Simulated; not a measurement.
# Bi2Se2Au, revPBE: a self-consistent calculation at fixed positions

Program: an electronic-structure code (development build), plane waves with its own PAW datasets. The cell is a known structure type with other elements put in, at an estimated volume. It was generated, and needn't be a real material.

## Input

Lengths are in Å, energies in eV and positions fractional. Keys for the starting density, mixing and convergence are left out.

```yaml
crystal:
  lattice:
    - [4.002515, 0.0, 0.0]
    - [-2.001257, 3.466285, 0.0]
    - [-2.001257, 1.155428, 9.293269]
  atoms:
    - { symbol: Bi, position: [0.39806, 0.60194, 0.19418] }
    - { symbol: Bi, position: [0.60194, 0.39806, 0.80582] }
    - { symbol: Se, position: [0.2116, 0.7884, 0.6348] }
    - { symbol: Se, position: [0.7884, 0.2116, 0.3652] }
    - { symbol: Au, position: [0.0, 0.0, 0.0] }
kpoints:
  mp_grid: { grid: [5, 5, 2], shift: [0.0, 0.0, 0.5] }
magnetization:
  spin_polarized: false
scf:
  occupations: { method: cold, width: 0.2171 }
  lower_state_search: "off"
hamiltonian:
  pseudopotentials: { kind: paw }
  xc: revpbe
basis:
  ecutwfc: 420
```

## Result

- Free energy: -48921.5514 eV per cell, -9784.3103 eV per atom (its zero depends on the PAW datasets)
- Energy extrapolated to zero smearing: -48921.5455 eV per cell
- Valence electrons: 81
- k-points at the start of the run: 15
- Spin: not polarised

Electrons near each atom are the smooth valence density's integral over a sphere (radii in Å: Bi 1.40, Se 1.40, Au 1.40). The spheres may overlap, only waves up to 11 Å⁻¹ are summed, and the values aren't ionic charges.

| Atom | Electrons |
|---|---|
| Bi 1 | 12.78 |
| Bi 2 | 12.78 |
| Se 3 | 14.90 |
| Se 4 | 14.90 |
| Au 5 | 17.92 |

Long-wave Fourier components of the smooth valence density, as its integral over the cell times exp(-iG·r), in electrons:

| h k l | d, Å | Re | Im |
|---|---|---|---|
| 0 0 1 | 9.293 | 7.23 | 0.00 |
| 0 0 2 | 4.647 | -4.76 | 0.00 |
| 0 1 0 | 3.440 | 4.33 | 0.00 |
| 1 0 0 | 3.440 | 4.33 | 0.00 |
| 1 -1 -1 | 3.440 | 4.34 | 0.00 |
| 1 0 -1 | 3.364 | -2.80 | 0.00 |
| 1 -1 0 | 3.364 | -2.78 | 0.00 |
| 0 1 1 | 3.364 | -2.80 | 0.00 |
| 0 1 -1 | 3.104 | 11.1 | 0.00 |
| 1 0 1 | 3.104 | 11.1 | 0.00 |
| 1 -1 -2 | 3.104 | 11.1 | 0.00 |
| 0 0 3 | 3.098 | 16.2 | 0.00 |
| 0 1 2 | 2.944 | 46.9 | 0.00 |
| 1 0 -2 | 2.944 | 46.9 | 0.00 |

This state isn't known to be the ground state.
